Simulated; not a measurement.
# Cd4Pr4, PBE: a self-consistent calculation at fixed positions

Program: an electronic-structure code (development build), plane waves with its own PAW datasets. The cell is a crystal's, with a point defect. It was generated, and needn't be a real material.

## Input

Lengths are in Å, energies in eV and positions fractional. Keys for the starting density, mixing and convergence are left out.

```yaml
crystal:
  lattice:
    - [7.83955, 3.906461, 0.015717]
    - [0.064678, 7.683567, -0.159969]
    - [0.047851, -0.079985, 3.844576]
  atoms:
    - { symbol: Cd, position: [0.006978, 0.023034, 0.037428] }
    - { symbol: Cd, position: [0.007481, 0.510561, 0.983422] }
    - { symbol: Pr, position: [0.514884, 0.251279, 0.966886] }
    - { symbol: Cd, position: [0.5266, 0.725691, 0.047152] }
    - { symbol: Pr, position: [0.239296, 0.148538, 0.483802] }
    - { symbol: Pr, position: [0.269579, 0.605324, 0.554173] }
    - { symbol: Cd, position: [0.739666, 0.393219, 0.525915] }
    - { symbol: Pr, position: [0.788334, 0.869251, 0.496749] }
kpoints:
  mp_grid: { grid: [3, 3, 5], shift: [0.5, 0.5, 0.5] }
magnetization:
  spin_polarized: false
scf:
  occupations: { method: fermi_dirac }
  lower_state_search: "off"
hamiltonian:
  pseudopotentials: { kind: paw }
  xc: pbe
basis:
  ecutwfc: 420
```

## Result

- Free energy: -60754.6995 eV per cell, -7594.3374 eV per atom (its zero depends on the PAW datasets)
- Energy extrapolated to zero smearing: -60753.8220 eV per cell
- Valence electrons: 132
- k-points at the start of the run: 23
- Spin: not polarised

Electrons near each atom are the smooth valence density's integral over a sphere (radii in Å: Cd 1.40, Pr 1.40). The spheres may overlap, only waves up to 11 Å⁻¹ are summed, and the values aren't ionic charges.

| Atom | Electrons |
|---|---|
| Cd 1 | 18.75 |
| Cd 2 | 18.80 |
| Pr 3 | 10.56 |
| Cd 4 | 18.71 |
| Pr 5 | 10.43 |
| Pr 6 | 10.47 |
| Cd 7 | 18.68 |
| Pr 8 | 10.44 |

Long-wave Fourier components of the smooth valence density, as its integral over the cell times exp(-iG·r), in electrons:

| h k l | d, Å | Re | Im |
|---|---|---|---|
| 1 0 0 | 7.804 | 8.54 | 9.66 |
| 1 1 0 | 6.938 | 6.42 | -12.8 |
| 0 1 0 | 6.842 | -12.2 | 0.32 |
| 2 1 0 | 4.343 | 3.91 | 15.0 |
| 1 -1 0 | 4.273 | 5.05 | 1.86 |
| 2 0 0 | 3.902 | 16.3 | -6.96 |
| 0 0 1 | 3.841 | 15.5 | -0.84 |
| 1 2 0 | 3.839 | 15.4 | -2.01 |
| 1 0 1 | 3.481 | 8.05 | -6.05 |
| 2 2 0 | 3.469 | 3.65 | -14.5 |
| 0 2 0 | 3.421 | 10.6 | -2.21 |
| 0 1 -1 | 3.421 | 0.53 | 20.4 |
| 1 0 -1 | 3.412 | 8.46 | -6.95 |
| 1 1 -1 | 3.399 | 1.11 | -2.66 |

This state isn't known to be the ground state.
